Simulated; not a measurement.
# Nd2Ir2O6, a composed functional: a self-consistent calculation at fixed positions

Program: an electronic-structure code (development build), plane waves with its own PAW datasets. The cell is a known structure type with other elements put in, then strained and with its atoms displaced. It was generated, and needn't be a real material.

## Input

Lengths are in Å, energies in eV and positions fractional. Keys for the starting density, mixing and convergence are left out.

```yaml
crystal:
  lattice:
    - [3.183469, 0.009085, -0.029793]
    - [1.577495, -5.006649, -0.046779]
    - [0.069122, -0.047195, -7.16791]
  atoms:
    - { symbol: Nd, position: [0.722428, 0.49321, 0.774054] }
    - { symbol: Nd, position: [0.289708, 0.489677, 0.284094] }
    - { symbol: Ir, position: [0.976436, 0.03734, 0.0156] }
    - { symbol: Ir, position: [0.012477, 0.013889, 0.489067] }
    - { symbol: O, position: [0.073259, 0.857643, 0.74445] }
    - { symbol: O, position: [0.918661, 0.181078, 0.246731] }
    - { symbol: O, position: [0.312793, 0.295363, 0.586091] }
    - { symbol: O, position: [0.689346, 0.739904, 0.052775] }
    - { symbol: O, position: [0.610511, 0.713779, 0.476212] }
    - { symbol: O, position: [0.368676, 0.231801, 0.937292] }
kpoints:
  mp_grid: { grid: [6, 4, 3], shift: [0.5, 0.0, 0.5] }
magnetization:
  spin_polarized: false
scf:
  occupations: { method: gaussian, width: 0.015 }
  lower_state_search: standard
hamiltonian:
  pseudopotentials: { kind: paw }
  xc: { exchange: r2scan, correlation: pbe }
basis:
  ecutwfc: 500
```

## Result

- Free energy: -41991.0746 eV per cell, -4199.1075 eV per atom (its zero depends on the PAW datasets)
- Energy extrapolated to zero smearing: -41991.0728 eV per cell
- Valence electrons: 98
- k-points at the start of the run: 36
- Spin: not polarised

Electrons near each atom are the smooth valence density's integral over a sphere (radii in Å: Nd 1.40, Ir 1.40, O 0.95). The spheres may overlap, only waves up to 11 Å⁻¹ are summed, and the values aren't ionic charges.

| Atom | Electrons |
|---|---|
| Nd 1 | 11.73 |
| Nd 2 | 11.77 |
| Ir 3 | 16.76 |
| Ir 4 | 16.27 |
| O 5 | 5.78 |
| O 6 | 6.05 |
| O 7 | 5.75 |
| O 8 | 5.72 |
| O 9 | 5.74 |
| O 10 | 5.89 |

Long-wave Fourier components of the smooth valence density, as its integral over the cell times exp(-iG·r), in electrons:

| h k l | d, Å | Re | Im |
|---|---|---|---|
| 0 0 1 | 7.167 | -0.76 | 0.10 |
| 0 1 0 | 5.011 | 9.75 | -5.98 |
| 0 1 1 | 4.132 | 0.47 | -3.84 |
| 0 1 -1 | 4.082 | 5.05 | -1.28 |
| 0 0 2 | 3.583 | 12.0 | 2.11 |
| 1 0 0 | 3.039 | 15.1 | 0.64 |
| 1 1 0 | 3.029 | 16.9 | -3.70 |
| 0 1 2 | 2.933 | 25.3 | -3.31 |
| 0 1 -2 | 2.897 | 23.3 | 4.50 |
| 1 0 1 | 2.812 | -1.95 | 3.95 |
| 1 1 1 | 2.812 | 1.37 | -1.94 |
| 1 0 -1 | 2.784 | 2.88 | 7.85 |
| 1 1 -1 | 2.768 | -5.44 | 2.95 |
| 0 2 0 | 2.505 | 7.26 | -4.11 |

This state isn't known to be the ground state.
